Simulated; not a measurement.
# MnCl2, a composed functional: a self-consistent calculation at fixed positions

Program: an electronic-structure code (development build), plane waves with its own PAW datasets. The cell is a known structure type with other elements put in, then strained and with its atoms displaced. It was generated, and needn't be a real material.

## Input

Lengths are in Å, energies in eV and positions fractional. Keys for the starting density, mixing and convergence are left out.

```yaml
crystal:
  lattice:
    - [1.804115, 3.030541, 0.016664]
    - [-1.82006, 3.039747, -0.028047]
    - [0.071525, -0.010513, 5.975876]
  atoms:
    - { symbol: Mn, position: [0.007768, 0.079491, 0.992069], spin: 4.5 }
    - { symbol: Cl, position: [0.267354, 0.298498, 0.232945] }
    - { symbol: Cl, position: [0.615655, 0.608559, 0.754919] }
kpoints:
  mp_grid: { grid: [4, 4, 2], shift: [0, 0, 0] }
magnetization:
  spin_polarized: true
scf:
  occupations: { method: methfessel_paxton, width: 0.0461 }
hamiltonian:
  pseudopotentials: { kind: paw }
  xc:
    exchange: pbe
    correlation: pbe
    exx: { coeff: 0.403, omega: 0.121 }
basis:
  ecutwfc: 420
```

## Result

The hybrid ran on the mesh above. Its free energy and density were then corrected to a 6×6×3 mesh, by adding the change that a PBE run showed between the two meshes.

- Free energy: -6063.4110 eV per cell, -2021.1370 eV per atom (its zero depends on the PAW datasets)
- Valence electrons: 29
- k-points at the start of the run: 20
- Spin: collinear
- Total spin moment of the cell: about 5.0 μB

Electrons near each atom are the smooth valence density's integral over a sphere (radii in Å: Mn 1.40, Cl 1.28). The spheres may overlap, only waves up to 11 Å⁻¹ are summed, and the values aren't ionic charges. The spin moments are the program's own, from other spheres that don't overlap.

| Atom | Electrons | Spin moment, μB |
|---|---|---|
| Mn 1 | 14.38 | 4.08 |
| Cl 2 | 6.44 | 0.08 |
| Cl 3 | 6.36 | 0.08 |

Long-wave Fourier components of the smooth valence density, as the integral over the cell of the density times exp(-iG·r), in electrons:

| h k l | d, Å | Re | Im |
|---|---|---|---|
| 0 0 1 | 5.974 | 14.0 | 0.68 |
| 0 1 0 | 3.118 | 5.21 | -6.28 |
| 1 0 0 | 3.104 | 7.31 | -1.75 |
| 1 1 0 | 3.035 | 6.11 | -7.58 |
| 0 0 2 | 2.987 | 3.34 | 0.49 |
| 0 1 -1 | 2.791 | 13.2 | -3.93 |
| 1 0 1 | 2.776 | 4.50 | -2.32 |
| 0 1 1 | 2.739 | 3.72 | -6.05 |
| 1 0 -1 | 2.733 | 14.6 | 0.71 |
| 1 1 -1 | 2.710 | 3.57 | -8.78 |
| 1 1 1 | 2.702 | 12.3 | -1.43 |
| 0 1 -2 | 2.182 | 9.36 | -4.11 |
| 1 0 2 | 2.173 | 9.15 | 0.86 |
| 0 1 2 | 2.133 | 8.74 | -2.67 |

This state isn't known to be the ground state. The atoms' spin moments are those before the correction to the finer mesh.
